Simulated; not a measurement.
# GaFeF4, r2SCANh: a self-consistent calculation at fixed positions

Program: an electronic-structure code (development build), plane waves with its own PAW datasets. The cell is a known structure type with other elements put in, at an estimated volume. It was generated, and needn't be a real material.

## Input

Lengths are in Å, energies in eV and positions fractional. Keys for the starting density, mixing and convergence are left out.

```yaml
crystal:
  lattice:
    - [3.39237851, 0.0, 0.0]
    - [0.0, 3.39237851, 0.0]
    - [0.0, 0.0, 5.98599704]
  atoms:
    - { symbol: Ga, position: [0.0, 0.0, 0.0] }
    - { symbol: Fe, position: [0.5, 0.5, 0.5] }
    - { symbol: F, position: [0.5, 0.0, 0.5] }
    - { symbol: F, position: [0.0, 0.5, 0.5] }
    - { symbol: F, position: [0.5, 0.5, 0.215] }
    - { symbol: F, position: [0.5, 0.5, 0.785] }
kpoints:
  mp_grid: { grid: [4, 4, 2], shift: [0, 0, 0] }
magnetization:
  spin_polarized: false
scf:
  occupations: { method: gaussian, width: 0.0615 }
hamiltonian:
  pseudopotentials: { kind: paw }
  xc: r2scanh
basis:
  ecutwfc: 500
```

## Result

The hybrid ran on the mesh above. Its free energy and density were then corrected to a 5×5×3 mesh, by adding the change that an r2SCAN run showed between the two meshes.

- Free energy: -11510.6755 eV per cell, -1918.4459 eV per atom (its zero depends on the PAW datasets)
- Valence electrons: 57
- k-points at the start of the run: 12
- Spin: not polarised

Electrons near each atom are the smooth valence density's integral over a sphere (radii in Å: Ga 1.40, Fe 1.40, F 0.96). The spheres may overlap, only waves up to 11 Å⁻¹ are summed, and the values aren't ionic charges.

| Atom | Electrons |
|---|---|
| Ga 1 | 11.40 |
| Fe 2 | 20.01 |
| F 3 | 6.98 |
| F 4 | 6.98 |
| F 5 | 6.84 |
| F 6 | 6.84 |

Long-wave Fourier components of the smooth valence density, as its integral over the cell times exp(-iG·r), in electrons:

| h k l | d, Å | Re | Im |
|---|---|---|---|
| 0 0 1 | 5.986 | -13.2 | 0.00 |
| 0 1 0 | 3.392 | -14.1 | 0.00 |
| 1 0 0 | 3.392 | -14.1 | 0.00 |
| 0 0 2 | 2.993 | 21.3 | 0.00 |
| 0 1 1 | 2.951 | 17.7 | 0.00 |
| 0 1 -1 | 2.951 | 17.7 | 0.00 |
| 1 0 1 | 2.951 | 17.7 | 0.00 |
| 1 0 -1 | 2.951 | 17.7 | 0.00 |
| 1 1 0 | 2.399 | 17.7 | 0.00 |
| 1 -1 0 | 2.399 | 17.7 | 0.00 |
| 0 1 2 | 2.244 | 6.51 | 0.00 |
| 0 1 -2 | 2.244 | 6.51 | 0.00 |
| 1 0 2 | 2.244 | 6.51 | 0.00 |
| 1 0 -2 | 2.244 | 6.51 | 0.00 |

This state isn't known to be the ground state.
